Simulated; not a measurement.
# Zr2Os2, HSE06: a self-consistent calculation at fixed positions

Program: an electronic-structure code (development build), plane waves with its own PAW datasets. The cell is strained, with displaced atoms. It was generated, and needn't be a real material.

## Input

Lengths are in Å, energies in eV and positions fractional. Keys for the starting density, mixing and convergence are left out.

```yaml
crystal:
  lattice:
    - [6.519521, -0.006229, 0.074657]
    - [-0.003114, 3.343232, 0.000852]
    - [0.037328, 0.000852, 3.290458]
  atoms:
    - { symbol: Zr, position: [0.252734, 0.503032, 0.504993] }
    - { symbol: Zr, position: [0.743427, 0.507491, 0.519423] }
    - { symbol: Os, position: [0.999238, 0.986872, 0.978994] }
    - { symbol: Os, position: [0.508112, 0.01643, 0.011255] }
kpoints:
  mp_grid: { grid: [2, 4, 4], shift: [0, 0, 0] }
magnetization:
  spin_polarized: false
scf:
  occupations: { method: fermi_dirac, width: 0.0139 }
hamiltonian:
  pseudopotentials: { kind: paw }
  xc: hse06
basis:
  ecutwfc: 420
```

## Result

The hybrid ran on the mesh above. Its free energy and density were then corrected to a 3×5×6 mesh, by adding the change that a PBE run showed between the two meshes.

- Free energy: -31146.4090 eV per cell, -7786.6023 eV per atom (its zero depends on the PAW datasets)
- Valence electrons: 56
- k-points at the start of the run: 20
- Spin: not polarised

Electrons near each atom are the smooth valence density's integral over a sphere (radii in Å: Zr 1.40, Os 1.40). The spheres may overlap, only waves up to 11 Å⁻¹ are summed, and the values aren't ionic charges.

| Atom | Electrons |
|---|---|
| Zr 1 | 10.10 |
| Zr 2 | 10.17 |
| Os 3 | 14.82 |
| Os 4 | 14.89 |

Long-wave Fourier components of the smooth valence density, as its integral over the cell times exp(-iG·r), in electrons:

| h k l | d, Å | Re | Im |
|---|---|---|---|
| 1 0 0 | 6.518 | -0.56 | 0.79 |
| 0 1 0 | 3.343 | 6.85 | 0.23 |
| 0 0 1 | 3.290 | 6.77 | 1.63 |
| 2 0 0 | 3.259 | 6.77 | -1.24 |
| 1 -1 0 | 2.977 | 0.48 | -1.18 |
| 1 1 0 | 2.973 | 0.24 | 2.18 |
| 1 0 1 | 2.964 | -0.22 | 2.34 |
| 1 0 -1 | 2.910 | 0.76 | -1.25 |
| 0 1 1 | 2.345 | 21.2 | -0.64 |
| 0 1 -1 | 2.344 | 21.5 | -0.19 |
| 2 0 1 | 2.342 | 21.3 | -0.64 |
| 2 -1 0 | 2.336 | 21.3 | 0.00 |
| 2 1 0 | 2.332 | 21.1 | -0.81 |
| 2 0 -1 | 2.289 | 20.5 | -0.18 |

This state isn't known to be the ground state.
